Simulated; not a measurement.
# Y6Ga6Mg6, a composed functional: a self-consistent calculation at fixed positions

Program: an electronic-structure code (development build), plane waves with its own PAW datasets. The cell is disordered. It was generated, and needn't be a real material.

## Input

Lengths are in Å, energies in eV and positions fractional. Keys for the starting density, mixing and convergence are left out.

```yaml
crystal:
  lattice:
    - [8.794826, 1.118758, -0.450599]
    - [2.066512, 8.000871, -0.579304]
    - [-0.145196, -1.628636, 6.925439]
  atoms:
    - { symbol: "Y", position: [0.70631, 0.556406, 0.127417] }
    - { symbol: "Y", position: [0.628323, 0.017379, 0.195233] }
    - { symbol: "Y", position: [0.986996, 0.412041, 0.460803] }
    - { symbol: "Y", position: [0.237657, 0.067049, 0.006499] }
    - { symbol: "Y", position: [0.518377, 0.904199, 0.568455] }
    - { symbol: "Y", position: [0.388724, 0.409167, 0.092916] }
    - { symbol: Ga, position: [0.01324, 0.816245, 0.710247] }
    - { symbol: Ga, position: [0.463986, 0.687785, 0.832095] }
    - { symbol: Ga, position: [0.30148, 0.691625, 0.478556] }
    - { symbol: Ga, position: [0.914795, 0.115144, 0.162652] }
    - { symbol: Ga, position: [0.191073, 0.988473, 0.37758] }
    - { symbol: Ga, position: [0.627673, 0.500016, 0.499826] }
    - { symbol: Mg, position: [0.262063, 0.505599, 0.705619] }
    - { symbol: Mg, position: [0.789459, 0.712933, 0.820546] }
    - { symbol: Mg, position: [0.05067, 0.429547, 0.906304] }
    - { symbol: Mg, position: [0.895114, 0.179555, 0.810493] }
    - { symbol: Mg, position: [0.58246, 0.263104, 0.658033] }
    - { symbol: Mg, position: [0.092134, 0.760406, 0.080284] }
kpoints:
  mp_grid: { grid: [3, 3, 3], shift: [0.0, 0.0, 0.5] }
magnetization:
  spin_polarized: false
scf:
  occupations: { method: fermi_dirac }
  lower_state_search: "off"
hamiltonian:
  pseudopotentials: { kind: paw }
  xc: { exchange: r2scan, correlation: pbesol }
basis:
  ecutwfc: 500
```

## Result

- Free energy: -57538.8855 eV per cell, -3196.6048 eV per atom (its zero depends on the PAW datasets)
- Energy extrapolated to zero smearing: -57538.6796 eV per cell
- Valence electrons: 204
- k-points at the start of the run: 14
- Spin: not polarised

Electrons near each atom are the smooth valence density's integral over a sphere (radii in Å: Y 1.40, Ga 1.40, Mg 1.40). The spheres may overlap, only waves up to 11 Å⁻¹ are summed, and the values aren't ionic charges.

| Atom | Electrons |
|---|---|
| Y 1 | 8.84 |
| Y 2 | 8.80 |
| Y 3 | 8.80 |
| Y 4 | 8.82 |
| Y 5 | 8.84 |
| Y 6 | 8.83 |
| Ga 7 | 11.93 |
| Ga 8 | 12.10 |
| Ga 9 | 12.06 |
| Ga 10 | 12.04 |
| Ga 11 | 12.00 |
| Ga 12 | 12.09 |
| Mg 13 | 9.10 |
| Mg 14 | 9.04 |
| Mg 15 | 9.11 |
| Mg 16 | 8.97 |
| Mg 17 | 8.99 |
| Mg 18 | 9.00 |

Long-wave Fourier components of the smooth valence density, as its integral over the cell times exp(-iG·r), in electrons:

| h k l | d, Å | Re | Im |
|---|---|---|---|
| 1 0 0 | 8.238 | 4.41 | -7.36 |
| 0 1 0 | 7.383 | -9.99 | 17.1 |
| 1 1 0 | 6.867 | 29.1 | -13.1 |
| 0 0 1 | 6.800 | 1.34 | 16.6 |
| 0 1 -1 | 5.886 | 21.2 | 11.9 |
| 1 1 -1 | 5.575 | 1.53 | 12.0 |
| 1 0 1 | 5.277 | 16.3 | 2.69 |
| 1 0 -1 | 5.212 | 19.3 | 6.58 |
| 1 -1 0 | 4.716 | 0.75 | 4.63 |
| 0 1 1 | 4.425 | -9.07 | -26.9 |
| 1 1 1 | 4.324 | -23.5 | 3.52 |
| 2 1 0 | 4.322 | 7.50 | -7.27 |
| 1 -1 1 | 4.263 | 7.79 | 6.86 |
| 2 0 0 | 4.119 | 10.8 | -10.6 |

This state isn't known to be the ground state.
